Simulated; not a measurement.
# B6Ce3C3, PBE: a self-consistent calculation at fixed positions

Program: an electronic-structure code (development build), plane waves with its own PAW datasets. The cell is strained, with displaced atoms. It was generated, and needn't be a real material.

## Input

Lengths are in Å, energies in eV and positions fractional. Keys for the starting density, mixing and convergence are left out.

```yaml
crystal:
  lattice:
    - [3.401072, 1.960505, 3.660355]
    - [-3.262941, 1.875885, 3.581695]
    - [-0.004218, -3.855417, 3.630704]
  atoms:
    - { symbol: B, position: [0.789761, 0.222871, 0.47538] }
    - { symbol: B, position: [0.478456, 0.796288, 0.208347] }
    - { symbol: B, position: [0.221449, 0.488536, 0.810592] }
    - { symbol: B, position: [0.180751, 0.793699, 0.491938] }
    - { symbol: B, position: [0.51025, 0.205302, 0.772232] }
    - { symbol: B, position: [0.787267, 0.484693, 0.189561] }
    - { symbol: Ce, position: [0.987601, 0.978699, 0.986601] }
    - { symbol: C, position: [0.998467, 0.009737, 0.500754] }
    - { symbol: C, position: [0.515893, 0.989737, 0.970909] }
    - { symbol: C, position: [0.025215, 0.484278, 0.991329] }
    - { symbol: Ce, position: [0.355943, 0.312751, 0.328848] }
    - { symbol: Ce, position: [0.690794, 0.70888, 0.670486] }
kpoints:
  mp_grid: { grid: [4, 4, 4], shift: [0.5, 0.5, 0.0] }
magnetization:
  spin_polarized: false
scf:
  occupations: { method: fermi_dirac }
  lower_state_search: "off"
hamiltonian:
  pseudopotentials: { kind: paw }
  xc: pbe
basis:
  ecutwfc: 420
```

## Result

- Free energy: -21418.2313 eV per cell, -1784.8526 eV per atom (its zero depends on the PAW datasets)
- Energy extrapolated to zero smearing: -21418.0959 eV per cell
- Valence electrons: 66
- k-points at the start of the run: 32
- Spin: not polarised

Electrons near each atom are the smooth valence density's integral over a sphere (radii in Å: B 1.15, Ce 1.40, C 1.06). The spheres may overlap, only waves up to 11 Å⁻¹ are summed, and the values aren't ionic charges.

| Atom | Electrons |
|---|---|
| B 1 | 3.58 |
| B 2 | 3.35 |
| B 3 | 3.75 |
| B 4 | 3.60 |
| B 5 | 3.62 |
| B 6 | 3.35 |
| Ce 7 | 9.46 |
| C 8 | 4.58 |
| C 9 | 4.51 |
| C 10 | 4.53 |
| Ce 11 | 9.52 |
| Ce 12 | 9.57 |

Long-wave Fourier components of the smooth valence density, as its integral over the cell times exp(-iG·r), in electrons:

| h k l | d, Å | Re | Im |
|---|---|---|---|
| 1 0 0 | 5.182 | 1.32 | 1.71 |
| 0 0 1 | 5.106 | 1.66 | 1.08 |
| 0 1 0 | 5.006 | 3.96 | 0.70 |
| 1 0 1 | 3.981 | -1.79 | 1.12 |
| 1 1 0 | 3.949 | -2.74 | 3.63 |
| 0 1 1 | 3.939 | -4.33 | 2.60 |
| 1 1 1 | 3.623 | -1.90 | -2.12 |
| 1 0 -1 | 3.369 | 9.31 | -1.46 |
| 1 -1 0 | 3.330 | 8.71 | -0.21 |
| 0 1 -1 | 3.296 | 8.54 | -0.60 |
| 1 -1 -1 | 2.804 | -3.27 | 0.87 |
| 1 1 -1 | 2.787 | -3.39 | 2.24 |
| 1 -1 1 | 2.775 | -6.01 | 1.88 |
| 2 0 0 | 2.591 | 4.60 | 0.33 |

This state isn't known to be the ground state.
